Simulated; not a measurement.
# Ir5NiZn, PBE: a self-consistent calculation at fixed positions

Program: an electronic-structure code (development build), plane waves with its own PAW datasets. The cell is a stack of two films. It was generated, and needn't be a real material.

## Input

Lengths are in Å, energies in eV and positions fractional. Keys for the starting density, mixing and convergence are left out.

```yaml
crystal:
  lattice:
    - [2.824603, -0.030321, 0.044146]
    - [-0.030321, 2.906364, -0.011561]
    - [0.200262, -0.052443, 13.134904]
  atoms:
    - { symbol: Ir, position: [0.652089, 0.045628, 0.074708] }
    - { symbol: Ir, position: [0.099546, 0.50263, 0.213611] }
    - { symbol: Ir, position: [0.679356, 0.011273, 0.34139] }
    - { symbol: Ir, position: [0.14739, 0.571544, 0.481948] }
    - { symbol: Ir, position: [0.616834, 0.995705, 0.638624] }
    - { symbol: Ni, position: [0.075201, 0.715166, 0.920894] }
    - { symbol: Zn, position: [0.539869, 0.152283, 0.799009] }
kpoints:
  mp_grid: { grid: [6, 6, 2], shift: [0.5, 0.0, 0.5] }
magnetization:
  spin_polarized: false
scf:
  occupations: { method: fermi_dirac }
  lower_state_search: "off"
hamiltonian:
  pseudopotentials: { kind: paw }
  xc: pbe
basis:
  ecutwfc: 420
```

## Result

- Free energy: -68832.1990 eV per cell, -9833.1713 eV per atom (its zero depends on the PAW datasets)
- Energy extrapolated to zero smearing: -68832.0435 eV per cell
- Valence electrons: 115
- k-points at the start of the run: 36
- Spin: not polarised

Electrons near each atom are the smooth valence density's integral over a sphere (radii in Å: Ir 1.40, Ni 1.38, Zn 1.40). The spheres may overlap, only waves up to 11 Å⁻¹ are summed, and the values aren't ionic charges.

| Atom | Electrons |
|---|---|
| Ir 1 | 15.90 |
| Ir 2 | 16.22 |
| Ir 3 | 16.22 |
| Ir 4 | 15.90 |
| Ir 5 | 15.93 |
| Ni 6 | 17.49 |
| Zn 7 | 11.75 |

Long-wave Fourier components of the smooth valence density, as its integral over the cell times exp(-iG·r), in electrons:

| h k l | d, Å | Re | Im |
|---|---|---|---|
| 0 0 1 | 13.130 | 1.61 | -6.96 |
| 0 0 2 | 6.565 | 1.56 | 3.92 |
| 0 0 3 | 4.377 | -0.92 | 7.01 |
| 0 0 4 | 3.283 | -7.08 | 3.26 |
| 0 1 0 | 2.906 | 12.0 | 7.50 |
| 0 1 -1 | 2.842 | 3.19 | -5.30 |
| 0 1 1 | 2.833 | 0.91 | 11.6 |
| 1 0 0 | 2.823 | 0.73 | 5.39 |
| 1 0 1 | 2.778 | 6.44 | -9.62 |
| 1 0 -1 | 2.743 | 5.32 | 8.76 |
| 0 1 -2 | 2.664 | 3.60 | 19.3 |
| 0 1 2 | 2.650 | -13.8 | 9.33 |
| 0 0 5 | 2.626 | -7.11 | -6.01 |
| 1 0 2 | 2.623 | 18.0 | 3.18 |

This state isn't known to be the ground state.
